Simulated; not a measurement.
# ThS, a composed functional: a self-consistent calculation at fixed positions

Program: an electronic-structure code (development build), plane waves with its own PAW datasets. The cell is a known structure type with other elements put in, then strained and with its atoms displaced. It was generated, and needn't be a real material.

## Input

Lengths are in Å, energies in eV and positions fractional. Keys for the starting density, mixing and convergence are left out.

```yaml
crystal:
  lattice:
    - [0.004355, 3.074043, 3.075134]
    - [3.067294, 0.012732, 3.066757]
    - [3.081393, 3.079765, -0.001367]
  atoms:
    - { symbol: Th, position: [0.492285, 0.509019, 0.493672] }
    - { symbol: S, position: [0.001266, 0.985542, 0.003755] }
kpoints:
  mp_grid: { grid: [3, 3, 3], shift: [0, 0, 0] }
magnetization:
  spin_polarized: false
scf:
  occupations: { method: fermi_dirac }
hamiltonian:
  pseudopotentials: { kind: paw }
  xc:
    exchange: pbe
    correlation: pbe
    exx: { coeff: 0.499, omega: 0.216 }
basis:
  ecutwfc: 420
```

## Result

The hybrid ran on the mesh above. Its free energy and density were then corrected to a 5×5×5 mesh, by adding the change that a PBE run showed between the two meshes.

- Free energy: -14144.7058 eV per cell, -7072.3529 eV per atom (its zero depends on the PAW datasets)
- Valence electrons: 18
- k-points at the start of the run: 14
- Spin: not polarised

Electrons near each atom are the smooth valence density's integral over a sphere (radii in Å: Th 1.40, S 1.32). The spheres may overlap, only waves up to 11 Å⁻¹ are summed, and the values aren't ionic charges.

| Atom | Electrons |
|---|---|
| Th 1 | 8.30 |
| S 2 | 5.35 |

Long-wave Fourier components of the smooth valence density, as its integral over the cell times exp(-iG·r), in electrons:

| h k l | d, Å | Re | Im |
|---|---|---|---|
| 0 0 1 | 3.555 | -1.62 | -0.29 |
| 1 1 1 | 3.553 | -1.62 | 0.05 |
| 1 0 0 | 3.546 | -1.60 | -0.28 |
| 0 1 0 | 3.533 | -1.60 | 0.60 |
| 0 1 1 | 3.072 | 6.51 | 0.11 |
| 1 1 0 | 3.072 | 6.51 | 0.19 |
| 1 0 1 | 3.071 | 6.46 | 0.26 |
| 1 1 2 | 2.178 | 2.66 | 0.15 |
| 1 0 -1 | 2.176 | 2.64 | 0.03 |
| 2 1 1 | 2.174 | 2.63 | 0.18 |
| 0 1 -1 | 2.169 | 2.60 | -0.01 |
| 1 2 1 | 2.169 | 2.59 | 0.14 |
| 1 -1 0 | 2.165 | 2.58 | 0.04 |
| 0 1 2 | 1.857 | -0.21 | -0.02 |

This state isn't known to be the ground state.
